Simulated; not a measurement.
# NiF6Pt, r2SCAN +U: a self-consistent calculation at fixed positions

Program: an electronic-structure code (development build), plane waves with its own PAW datasets. The cell matches entry 1536617 of the Crystallography Open Database, at 1.035 times its volume per atom.

## Input

Lengths are in Å, energies in eV and positions fractional. Keys for the starting density, mixing and convergence are left out.

```yaml
crystal:
  lattice:
    - [2.49377756, 1.43978475, 4.61323557]
    - [-2.49377756, 1.43978475, 4.61323557]
    - [0.0, -2.8795695, 4.61323557]
  atoms:
    - { symbol: Ni, position: [0.5, 0.5, 0.5] }
    - { symbol: F, position: [0.242, 0.627, 0.882] }
    - { symbol: F, position: [0.882, 0.242, 0.627] }
    - { symbol: F, position: [0.627, 0.882, 0.242] }
    - { symbol: F, position: [0.758, 0.373, 0.118] }
    - { symbol: F, position: [0.118, 0.758, 0.373] }
    - { symbol: F, position: [0.373, 0.118, 0.758] }
    - { symbol: Pt, position: [0.0, 0.0, 0.0] }
kpoints:
  mp_grid: { grid: [5, 5, 5], shift: [0.5, 0.5, 0.5] }
magnetization:
  spin_polarized: true
scf:
  occupations: { method: fermi_dirac }
hamiltonian:
  pseudopotentials: { kind: paw }
  xc: r2scan
  hubbard:
    projectors: all-electron-ortho-atomic
    sites: [{ species: Ni, l: d, u_eff: 4.07 }]
basis:
  ecutwfc: 500
```

## Result

- Free energy: -23237.2759 eV per cell, -2904.6595 eV per atom (its zero depends on the PAW datasets)
- Energy extrapolated to zero smearing: -23237.2759 eV per cell
- Valence electrons: 78
- k-points at the start of the run: 23
- Spin: collinear
- Total spin moment of the cell: about 2.0 μB

Electrons near each atom are the smooth valence density's integral over a sphere (radii in Å: Ni 1.38, F 0.96, Pt 1.40). The spheres may overlap, only waves up to 11 Å⁻¹ are summed, and the values aren't ionic charges. The spin moments are the program's own, from other spheres that don't overlap.

| Atom | Electrons | Spin moment, μB |
|---|---|---|
| Ni 1 | 17.60 | 1.76 |
| F 2 | 6.78 | 0.02 |
| F 3 | 6.78 | 0.02 |
| F 4 | 6.78 | 0.02 |
| F 5 | 6.78 | 0.02 |
| F 6 | 6.78 | 0.02 |
| F 7 | 6.78 | 0.02 |
| Pt 8 | 17.68 | 0.03 |

Eigenvalues of the Hubbard occupation matrices (spin up; spin down):

- Ni 1 3d: 0.99 0.99 1.00 1.00 1.00; 0.09 0.09 1.00 1.00 1.00

Long-wave Fourier components of the smooth valence density, as its integral over the cell times exp(-iG·r), in electrons:

| h k l | d, Å | Re | Im |
|---|---|---|---|
| 1 1 1 | 4.613 | -1.30 | 0.00 |
| 0 0 1 | 4.123 | -0.73 | 0.00 |
| 0 1 0 | 4.123 | -0.73 | 0.00 |
| 1 0 0 | 4.123 | -0.73 | 0.00 |
| 0 1 1 | 3.664 | 31.3 | 0.00 |
| 1 0 1 | 3.664 | 31.3 | 0.00 |
| 1 1 0 | 3.664 | 31.3 | 0.00 |
| 1 1 2 | 2.700 | 18.2 | 0.00 |
| 1 2 1 | 2.700 | 18.2 | 0.00 |
| 2 1 1 | 2.700 | 18.2 | 0.00 |
| 0 1 -1 | 2.494 | 7.19 | 0.00 |
| 1 0 -1 | 2.494 | 7.19 | 0.00 |
| 1 -1 0 | 2.494 | 7.19 | 0.00 |
| 1 2 2 | 2.330 | -4.38 | 0.00 |

This state isn't known to be the ground state.
